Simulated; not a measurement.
# Ir6Hf2, r2SCAN: a self-consistent calculation at fixed positions

Program: an electronic-structure code (development build), plane waves with its own PAW datasets. The cell is a slab in vacuum. It was generated, and needn't be a real material.

## Input

Lengths are in Å, energies in eV and positions fractional. Keys for the starting density, mixing and convergence are left out.

```yaml
crystal:
  lattice:
    - [5.658535, 0.0, 0.0]
    - [0.086788, 3.999275, 0.0]
    - [0.0, 0.0, 21.43366613]
  atoms:
    - { symbol: Ir, position: [0.597733, 0.618037, 0.39657238] }
    - { symbol: Ir, position: [0.155979, 0.439167, 0.53131961] }
    - { symbol: Ir, position: [0.138774, 0.51996, 0.40115892] }
    - { symbol: Ir, position: [0.652625, 0.475427, 0.5384544] }
    - { symbol: Ir, position: [0.90303, 0.996152, 0.47331174] }
    - { symbol: Ir, position: [0.400665, 0.955353, 0.60342762] }
    - { symbol: Hf, position: [0.362052, 0.019745, 0.47224616] }
    - { symbol: Hf, position: [0.902201, 0.938916, 0.58722973] }
kpoints:
  mp_grid: { grid: [3, 5, 1], shift: [0.5, 0.0, 0.0] }
magnetization:
  spin_polarized: false
scf:
  occupations: { method: fermi_dirac }
  lower_state_search: "off"
hamiltonian:
  pseudopotentials: { kind: paw }
  xc: r2scan
efield:
  axis: 3
  dipole_correction: true
basis:
  ecutwfc: 500
```

## Result

- Free energy: -103154.0606 eV per cell, -12894.2576 eV per atom (its zero depends on the PAW datasets)
- Energy extrapolated to zero smearing: -103153.9399 eV per cell
- Valence electrons: 154
- k-points at the start of the run: 8
- Spin: not polarised

Electrons near each atom are the smooth valence density's integral over a sphere (radii in Å: Ir 1.40, Hf 1.40). The spheres may overlap, only waves up to 11 Å⁻¹ are summed, and the values aren't ionic charges.

| Atom | Electrons |
|---|---|
| Ir 1 | 15.73 |
| Ir 2 | 16.27 |
| Ir 3 | 15.80 |
| Ir 4 | 16.06 |
| Ir 5 | 16.16 |
| Ir 6 | 15.81 |
| Hf 7 | 24.33 |
| Hf 8 | 24.22 |

Long-wave Fourier components of the smooth valence density, as its integral over the cell times exp(-iG·r), in electrons:

| h k l | d, Å | Re | Im |
|---|---|---|---|
| 0 0 1 | 21.434 | -137 | 3.65 |
| 0 0 2 | 10.717 | 93.6 | -6.75 |
| 0 0 3 | 7.145 | -41.0 | 8.54 |
| 1 0 0 | 5.657 | 1.06 | -7.41 |
| 1 0 1 | 5.470 | -6.74 | 11.5 |
| 1 0 -1 | 5.470 | 3.54 | 2.71 |
| 0 0 4 | 5.358 | -2.11 | -8.16 |
| 1 0 2 | 5.003 | 12.3 | -14.5 |
| 1 0 -2 | 5.003 | -7.23 | 1.46 |
| 1 0 3 | 4.435 | -15.5 | 16.2 |
| 1 0 -3 | 4.435 | 10.8 | -3.65 |
| 0 0 5 | 4.287 | 24.2 | 5.03 |
| 0 1 0 | 3.999 | 18.0 | 12.2 |
| 0 1 1 | 3.931 | -16.1 | 10.1 |

This state isn't known to be the ground state.
